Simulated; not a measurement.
# Ir4B4Y2In2Tl2Se4, PBE: a self-consistent calculation at fixed positions

Program: an electronic-structure code (development build), plane waves with its own PAW datasets. The cell is a stack of two films. It was generated, and needn't be a real material.

## Input

Lengths are in Å, energies in eV and positions fractional. Keys for the starting density, mixing and convergence are left out.

```yaml
crystal:
  lattice:
    - [6.414393, 0.011592, 0.020214]
    - [-1.548601, 5.869587, 0.041764]
    - [0.034102, 0.086111, 10.886133]
  atoms:
    - { symbol: Ir, position: [0.883872, 0.61694, 0.171367] }
    - { symbol: Ir, position: [0.338445, 0.724696, 0.277385] }
    - { symbol: Ir, position: [0.879074, 0.107229, 0.166413] }
    - { symbol: Ir, position: [0.488613, 0.991381, 0.103796] }
    - { symbol: B, position: [0.032642, 0.425441, 0.29864] }
    - { symbol: B, position: [0.139117, 0.966639, 0.163067] }
    - { symbol: B, position: [0.772114, 0.359629, 0.054641] }
    - { symbol: B, position: [0.641306, 0.777044, 0.19164] }
    - { symbol: "Y", position: [0.251427, 0.430038, 0.057604] }
    - { symbol: "Y", position: [0.511028, 0.280393, 0.322201] }
    - { symbol: In, position: [0.3413, 0.268478, 0.540556] }
    - { symbol: In, position: [0.126991, 0.472311, 0.807164] }
    - { symbol: Tl, position: [0.827318, 0.800473, 0.537356] }
    - { symbol: Tl, position: [0.630925, 0.993955, 0.821481] }
    - { symbol: Se, position: [0.72251, 0.26595, 0.497582] }
    - { symbol: Se, position: [0.287376, 0.684898, 0.579438] }
    - { symbol: Se, position: [0.769649, 0.532932, 0.859085] }
    - { symbol: Se, position: [0.15575, 0.130721, 0.764036] }
kpoints:
  mp_grid: { grid: [3, 3, 2], shift: [0.5, 0.5, 0.5] }
magnetization:
  spin_polarized: false
scf:
  occupations: { method: fermi_dirac }
  lower_state_search: "off"
hamiltonian:
  pseudopotentials: { kind: paw }
  xc: pbe
basis:
  ecutwfc: 420
```

## Result

- Free energy: -112020.5130 eV per cell, -6223.3618 eV per atom (its zero depends on the PAW datasets)
- Energy extrapolated to zero smearing: -112020.3741 eV per cell
- Valence electrons: 218
- k-points at the start of the run: 9
- Spin: not polarised

Electrons near each atom are the smooth valence density's integral over a sphere (radii in Å: Ir 1.40, B 1.15, Y 1.40, In 1.40, Tl 1.40, Se 1.40). The spheres may overlap, only waves up to 11 Å⁻¹ are summed, and the values aren't ionic charges.

| Atom | Electrons |
|---|---|
| Ir 1 | 16.21 |
| Ir 2 | 16.00 |
| Ir 3 | 16.18 |
| Ir 4 | 16.19 |
| B 5 | 2.47 |
| B 6 | 2.73 |
| B 7 | 2.78 |
| B 8 | 3.22 |
| Y 9 | 8.81 |
| Y 10 | 9.13 |
| In 11 | 11.62 |
| In 12 | 11.84 |
| Tl 13 | 11.16 |
| Tl 14 | 11.17 |
| Se 15 | 15.24 |
| Se 16 | 14.89 |
| Se 17 | 14.98 |
| Se 18 | 15.24 |

Long-wave Fourier components of the smooth valence density, as its integral over the cell times exp(-iG·r), in electrons:

| h k l | d, Å | Re | Im |
|---|---|---|---|
| 0 0 1 | 10.885 | 3.22 | -12.7 |
| 1 0 0 | 6.205 | -3.57 | 3.07 |
| 0 1 0 | 5.872 | -6.75 | -7.10 |
| 0 0 2 | 5.442 | -17.4 | -25.9 |
| 1 0 1 | 5.414 | 21.5 | 22.0 |
| 1 0 -1 | 5.367 | 0.84 | 0.01 |
| 0 1 1 | 5.202 | 14.5 | -4.13 |
| 0 1 -1 | 5.134 | -6.70 | 8.26 |
| 1 -1 0 | 4.935 | -23.2 | 6.51 |
| 1 -1 -1 | 4.503 | -4.88 | -12.0 |
| 1 -1 1 | 4.486 | -4.00 | 24.2 |
| 1 0 2 | 4.112 | -25.5 | 6.42 |
| 1 0 -2 | 4.071 | -7.23 | 17.1 |
| 0 1 2 | 4.024 | 4.52 | -27.9 |

This state isn't known to be the ground state.
